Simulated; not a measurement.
# Rh2LuSi2, r2SCAN: a self-consistent calculation at fixed positions

Program: an electronic-structure code (development build), plane waves with its own PAW datasets. The cell matches entry 1537999 of the Crystallography Open Database, at 1.016 times its volume per atom.

## Input

Lengths are in Å, energies in eV and positions fractional. Keys for the starting density, mixing and convergence are left out.

```yaml
crystal:
  lattice:
    - [0.0, 4.021133, 0.0]
    - [4.021133, 0.0, 0.0]
    - [2.010566, 2.010566, -4.961073]
  atoms:
    - { symbol: Rh, position: [0.75, 0.25, 0.5] }
    - { symbol: Rh, position: [0.25, 0.75, 0.5] }
    - { symbol: Lu, position: [0.0, 0.0, 0.0] }
    - { symbol: Si, position: [0.362, 0.362, 0.276] }
    - { symbol: Si, position: [0.638, 0.638, 0.724] }
kpoints:
  mp_grid: { grid: [5, 5, 4], shift: [0.0, 0.0, 0.0] }
magnetization:
  spin_polarized: false
scf:
  occupations: { method: tetrahedron }
  lower_state_search: "off"
hamiltonian:
  pseudopotentials: { kind: paw }
  xc: r2scan
basis:
  ecutwfc: 500
```

## Result

- Free energy: -28857.6119 eV per cell, -5771.5224 eV per atom (its zero depends on the PAW datasets)
- Valence electrons: 67
- k-points at the start of the run: 33
- Spin: not polarised

Electrons near each atom are the smooth valence density's integral over a sphere (radii in Å: Rh 1.40, Lu 1.40, Si 1.40). The spheres may overlap, only waves up to 11 Å⁻¹ are summed, and the values aren't ionic charges.

| Atom | Electrons |
|---|---|
| Rh 1 | 16.83 |
| Rh 2 | 16.83 |
| Lu 3 | 22.75 |
| Si 4 | 4.11 |
| Si 5 | 4.11 |

Long-wave Fourier components of the smooth valence density, as its integral over the cell times exp(-iG·r), in electrons:

| h k l | d, Å | Re | Im |
|---|---|---|---|
| 0 0 1 | 4.961 | -8.01 | 0.00 |
| 0 1 1 | 3.727 | 16.9 | 0.00 |
| 1 0 1 | 3.727 | 16.9 | 0.00 |
| 0 1 0 | 3.727 | 16.9 | 0.00 |
| 1 0 0 | 3.727 | 16.9 | 0.00 |
| 1 1 1 | 2.843 | -2.16 | 0.00 |
| 1 -1 0 | 2.843 | -2.17 | 0.00 |
| 0 1 2 | 2.554 | 16.5 | 0.00 |
| 0 1 -1 | 2.554 | 16.5 | 0.00 |
| 1 0 2 | 2.554 | 16.5 | 0.00 |
| 1 0 -1 | 2.554 | 16.5 | 0.00 |
| 0 0 2 | 2.481 | 31.8 | 0.00 |
| 1 1 0 | 2.467 | 32.5 | 0.00 |
| 1 1 2 | 2.467 | 32.5 | 0.00 |

This state isn't known to be the ground state.
